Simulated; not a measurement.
# TlS2Co2, r2SCAN: a self-consistent calculation at fixed positions

Program: an electronic-structure code (development build), plane waves with its own PAW datasets. The cell is a known structure type with other elements put in, then strained and with its atoms displaced. It was generated, and needn't be a real material.

## Input

Lengths are in Å, energies in eV and positions fractional. Keys for the starting density, mixing and convergence are left out.

```yaml
crystal:
  lattice:
    - [0.031925, 3.8294, -0.063511]
    - [3.725122, 0.031925, 0.012489]
    - [1.856618, 2.042057, -6.641929]
  atoms:
    - { symbol: Tl, position: [0.00447, 0.009413, 0.022195] }
    - { symbol: S, position: [0.421747, 0.397486, 0.264922] }
    - { symbol: S, position: [0.606775, 0.628486, 0.73499] }
    - { symbol: Co, position: [0.701928, 0.230092, 0.49948] }
    - { symbol: Co, position: [0.272448, 0.723797, 0.476407] }
kpoints:
  mp_grid: { grid: [5, 5, 3], shift: [0.0, 0.5, 0.5] }
magnetization:
  spin_polarized: false
scf:
  occupations: { method: fermi_dirac }
  lower_state_search: "off"
hamiltonian:
  pseudopotentials: { kind: paw }
  xc: r2scan
basis:
  ecutwfc: 500
```

## Result

- Free energy: -23532.8581 eV per cell, -4706.5716 eV per atom (its zero depends on the PAW datasets)
- Energy extrapolated to zero smearing: -23532.7383 eV per cell
- Valence electrons: 59
- k-points at the start of the run: 38
- Spin: not polarised

Electrons near each atom are the smooth valence density's integral over a sphere (radii in Å: Tl 1.40, S 1.32, Co 1.39). The spheres may overlap, only waves up to 11 Å⁻¹ are summed, and the values aren't ionic charges.

| Atom | Electrons |
|---|---|
| Tl 1 | 11.19 |
| S 2 | 5.48 |
| S 3 | 5.25 |
| Co 4 | 16.63 |
| Co 5 | 16.67 |

Long-wave Fourier components of the smooth valence density, as the integral over the cell of the density times exp(-iG·r), in electrons:

| h k l | d, Å | Re | Im |
|---|---|---|---|
| 0 0 1 | 6.614 | -21.4 | -3.91 |
| 1 0 1 | 3.710 | 9.12 | -0.47 |
| 1 0 0 | 3.644 | -3.47 | -0.21 |
| 0 1 0 | 3.592 | 2.58 | -0.15 |
| 0 1 1 | 3.579 | 6.53 | -0.73 |
| 0 0 2 | 3.307 | 27.1 | 1.90 |
| 1 0 2 | 2.939 | 9.15 | -2.90 |
| 0 1 -1 | 2.855 | 8.67 | 0.15 |
| 1 0 -1 | 2.844 | 16.5 | 0.48 |
| 0 1 2 | 2.835 | 6.21 | -3.67 |
| 1 1 1 | 2.692 | -12.6 | -9.07 |
| 1 -1 0 | 2.647 | -12.7 | 1.63 |
| 1 1 2 | 2.510 | 24.8 | 6.67 |
| 1 -1 1 | 2.482 | 26.9 | -0.35 |

This state isn't known to be the ground state. Spin polarisation was switched off, and a magnetic state may lie much lower.
